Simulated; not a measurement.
# Ge4Ru2Tb4, a composed functional: a self-consistent calculation at fixed positions

Program: an electronic-structure code (development build), plane waves with its own PAW datasets. The cell is disordered. It was generated, and needn't be a real material.

## Input

Lengths are in Å, energies in eV and positions fractional. Keys for the starting density, mixing and convergence are left out.

```yaml
crystal:
  lattice:
    - [4.772828, 0.53354, -0.087557]
    - [-0.80539, 7.178309, -0.183486]
    - [-0.254043, -1.197901, 6.065549]
  atoms:
    - { symbol: Ge, position: [0.809507, 0.226478, 0.31095] }
    - { symbol: Ge, position: [0.119544, 0.076371, 0.060721] }
    - { symbol: Ru, position: [0.53866, 0.638583, 0.100443] }
    - { symbol: Ru, position: [0.055679, 0.727728, 0.266052] }
    - { symbol: Tb, position: [0.90124, 0.343619, 0.766709] }
    - { symbol: Tb, position: [0.363799, 0.446414, 0.46141] }
    - { symbol: Tb, position: [0.462643, 0.014168, 0.50496] }
    - { symbol: Tb, position: [0.923567, 0.776639, 0.726311] }
    - { symbol: Ge, position: [0.588266, 0.000823, 0.016301] }
    - { symbol: Ge, position: [0.422363, 0.295465, 0.969302] }
kpoints:
  mp_grid: { grid: [4, 3, 3], shift: [0.5, 0.5, 0.5] }
magnetization:
  spin_polarized: false
scf:
  occupations: { method: fermi_dirac }
  lower_state_search: "off"
hamiltonian:
  pseudopotentials: { kind: paw }
  xc: { exchange: { b88: 0.87, pbe: 0.13 }, correlation: pbe }
basis:
  ecutwfc: 420
```

## Result

- Free energy: -68859.5012 eV per cell, -6885.9501 eV per atom (its zero depends on the PAW datasets)
- Energy extrapolated to zero smearing: -68857.9885 eV per cell
- Valence electrons: 164
- k-points at the start of the run: 18
- Spin: not polarised

Electrons near each atom are the smooth valence density's integral over a sphere (radii in Å: Ge 1.40, Ru 1.40, Tb 1.40). The spheres may overlap, only waves up to 11 Å⁻¹ are summed, and the values aren't ionic charges.

| Atom | Electrons |
|---|---|
| Ge 1 | 13.32 |
| Ge 2 | 13.45 |
| Ru 3 | 15.02 |
| Ru 4 | 14.96 |
| Tb 5 | 17.11 |
| Tb 6 | 17.03 |
| Tb 7 | 17.03 |
| Tb 8 | 17.02 |
| Ge 9 | 13.43 |
| Ge 10 | 13.44 |

Long-wave Fourier components of the smooth valence density, as its integral over the cell times exp(-iG·r), in electrons:

| h k l | d, Å | Re | Im |
|---|---|---|---|
| 0 1 0 | 7.059 | 5.49 | -10.2 |
| 0 0 1 | 6.026 | 8.60 | -8.33 |
| 0 1 -1 | 5.159 | 3.86 | 0.13 |
| 1 0 0 | 4.787 | -6.84 | 3.18 |
| 0 1 1 | 4.165 | 12.5 | -4.98 |
| 1 -1 0 | 3.995 | -2.35 | -6.81 |
| 1 1 0 | 3.930 | -1.77 | 15.0 |
| 1 0 -1 | 3.908 | 9.10 | -7.35 |
| 1 1 -1 | 3.614 | -0.25 | 5.79 |
| 1 0 1 | 3.607 | -11.9 | 17.9 |
| 0 2 0 | 3.530 | -9.17 | 2.19 |
| 1 -1 1 | 3.413 | 24.8 | -0.77 |
| 0 2 -1 | 3.376 | 19.8 | -11.0 |
| 1 -1 -1 | 3.252 | 10.1 | -0.17 |

This state isn't known to be the ground state.
